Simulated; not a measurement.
# O6F2Ga6C2, PBE: a self-consistent calculation at fixed positions

Program: an electronic-structure code (development build), plane waves with its own PAW datasets. The cell is a known structure type with other elements put in, at an estimated volume. It was generated, and needn't be a real material.

## Input

Lengths are in Å, energies in eV and positions fractional. Keys for the starting density, mixing and convergence are left out.

```yaml
crystal:
  lattice:
    - [3.186832, 1.839918, 4.694633]
    - [-3.186832, 1.839918, 4.694633]
    - [0.0, -3.679835, 4.694633]
  atoms:
    - { symbol: O, position: [0.9237, 0.75, 0.5763] }
    - { symbol: O, position: [0.5763, 0.9237, 0.75] }
    - { symbol: O, position: [0.75, 0.5763, 0.9237] }
    - { symbol: O, position: [0.0763, 0.25, 0.4237] }
    - { symbol: O, position: [0.4237, 0.0763, 0.25] }
    - { symbol: O, position: [0.25, 0.4237, 0.0763] }
    - { symbol: F, position: [0.0, 0.0, 0.0] }
    - { symbol: F, position: [0.5, 0.5, 0.5] }
    - { symbol: Ga, position: [0.3169, 0.75, 0.1831] }
    - { symbol: Ga, position: [0.1831, 0.3169, 0.75] }
    - { symbol: Ga, position: [0.75, 0.1831, 0.3169] }
    - { symbol: Ga, position: [0.6831, 0.25, 0.8169] }
    - { symbol: Ga, position: [0.8169, 0.6831, 0.25] }
    - { symbol: Ga, position: [0.25, 0.8169, 0.6831] }
    - { symbol: C, position: [0.75, 0.75, 0.75] }
    - { symbol: C, position: [0.25, 0.25, 0.25] }
kpoints:
  mp_grid: { grid: [4, 4, 4], shift: [0.5, 0.5, 0.5] }
magnetization:
  spin_polarized: false
scf:
  occupations: { method: fermi_dirac }
  lower_state_search: "off"
hamiltonian:
  pseudopotentials: { kind: paw }
  xc: pbe
basis:
  ecutwfc: 420
```

## Result

- Free energy: -28200.4155 eV per cell, -1762.5260 eV per atom (its zero depends on the PAW datasets)
- Energy extrapolated to zero smearing: -28200.4139 eV per cell
- Valence electrons: 136
- k-points at the start of the run: 10
- Spin: not polarised

Electrons near each atom are the smooth valence density's integral over a sphere (radii in Å: O 0.95, F 0.96, Ga 1.40, C 1.06). The spheres may overlap, only waves up to 11 Å⁻¹ are summed, and the values aren't ionic charges.

| Atom | Electrons |
|---|---|
| O 1 | 6.33 |
| O 2 | 6.33 |
| O 3 | 6.33 |
| O 4 | 6.33 |
| O 5 | 6.33 |
| O 6 | 6.33 |
| F 7 | 6.79 |
| F 8 | 6.79 |
| Ga 9 | 11.90 |
| Ga 10 | 11.90 |
| Ga 11 | 11.90 |
| Ga 12 | 11.90 |
| Ga 13 | 11.90 |
| Ga 14 | 11.90 |
| C 15 | 8.71 |
| C 16 | 8.71 |

Long-wave Fourier components of the smooth valence density, as its integral over the cell times exp(-iG·r), in electrons:

| h k l | d, Å | Re | Im |
|---|---|---|---|
| 0 1 1 | 4.344 | 4.22 | 0.00 |
| 1 0 1 | 4.344 | 4.22 | 0.00 |
| 1 1 0 | 4.344 | 4.22 | 0.00 |
| 0 1 -1 | 3.187 | -2.98 | 0.00 |
| 1 0 -1 | 3.187 | -2.98 | 0.00 |
| 1 -1 0 | 3.187 | -2.98 | 0.00 |
| 1 1 2 | 2.969 | 17.2 | 0.00 |
| 2 1 1 | 2.969 | 17.2 | 0.00 |
| 1 2 1 | 2.969 | 17.2 | 0.00 |
| 0 1 2 | 2.637 | 18.4 | 0.00 |
| 0 2 1 | 2.637 | -18.4 | 0.00 |
| 1 0 2 | 2.637 | -18.4 | 0.00 |
| 2 0 1 | 2.637 | 18.4 | 0.00 |
| 1 2 0 | 2.637 | 18.4 | 0.00 |

This state isn't known to be the ground state.
